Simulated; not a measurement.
# Co3TmB2, a composed functional: a self-consistent calculation at fixed positions

Program: an electronic-structure code (development build), plane waves with its own PAW datasets. The cell is a known structure type with other elements put in, at an estimated volume. It was generated, and needn't be a real material.

## Input

Lengths are in Å, energies in eV and positions fractional. Keys for the starting density, mixing and convergence are left out.

```yaml
crystal:
  lattice:
    - [2.613508, 4.526723, 0.0]
    - [-2.613508, 4.526723, 0.0]
    - [0.0, 0.0, 2.882946]
  atoms:
    - { symbol: Co, position: [0.5, 0.5, 0.5] }
    - { symbol: Co, position: [0.5, 0.0, 0.5] }
    - { symbol: Co, position: [0.0, 0.5, 0.5] }
    - { symbol: Tm, position: [0.0, 0.0, 0.0] }
    - { symbol: B, position: [0.3333, 0.3334, 0.0] }
    - { symbol: B, position: [0.6666, 0.6667, 0.0] }
kpoints:
  mp_grid: { grid: [4, 4, 6], shift: [0.0, 0.0, 0.0] }
magnetization:
  spin_polarized: false
scf:
  occupations: { method: fermi_dirac, width: 0.0507 }
  lower_state_search: standard
hamiltonian:
  pseudopotentials: { kind: paw }
  xc: { exchange: r2scan, correlation: pbesol }
basis:
  ecutwfc: 500
```

## Result

- Free energy: -28656.2851 eV per cell, -4776.0475 eV per atom (its zero depends on the PAW datasets)
- Energy extrapolated to zero smearing: -28656.2083 eV per cell
- Valence electrons: 80
- k-points at the start of the run: 28
- Spin: not polarised

Electrons near each atom are the smooth valence density's integral over a sphere (radii in Å: Co 1.39, Tm 1.40, B 1.15). The spheres may overlap, only waves up to 11 Å⁻¹ are summed, and the values aren't ionic charges.

| Atom | Electrons |
|---|---|
| Co 1 | 17.24 |
| Co 2 | 17.24 |
| Co 3 | 17.24 |
| Tm 4 | 21.00 |
| B 5 | 3.00 |
| B 6 | 3.00 |

Long-wave Fourier components of the smooth valence density, as its integral over the cell times exp(-iG·r), in electrons:

| h k l | d, Å | Re | Im |
|---|---|---|---|
| 0 1 0 | 4.527 | 2.07 | 0.00 |
| 1 0 0 | 4.527 | 2.07 | 0.00 |
| 1 1 0 | 4.527 | 2.07 | 0.00 |
| 0 0 1 | 2.883 | -19.1 | 0.00 |
| 1 -1 0 | 2.614 | 4.80 | 0.00 |
| 1 2 0 | 2.614 | 4.79 | 0.00 |
| 2 1 0 | 2.614 | 4.79 | 0.00 |
| 0 1 1 | 2.432 | 23.9 | 0.00 |
| 0 1 -1 | 2.432 | 23.9 | 0.00 |
| 1 0 1 | 2.432 | 23.9 | 0.00 |
| 1 0 -1 | 2.432 | 23.9 | 0.00 |
| 1 1 1 | 2.432 | 24.0 | 0.00 |
| 1 1 -1 | 2.432 | 24.0 | 0.00 |
| 0 2 0 | 2.263 | 43.8 | 0.00 |

This state isn't known to be the ground state.
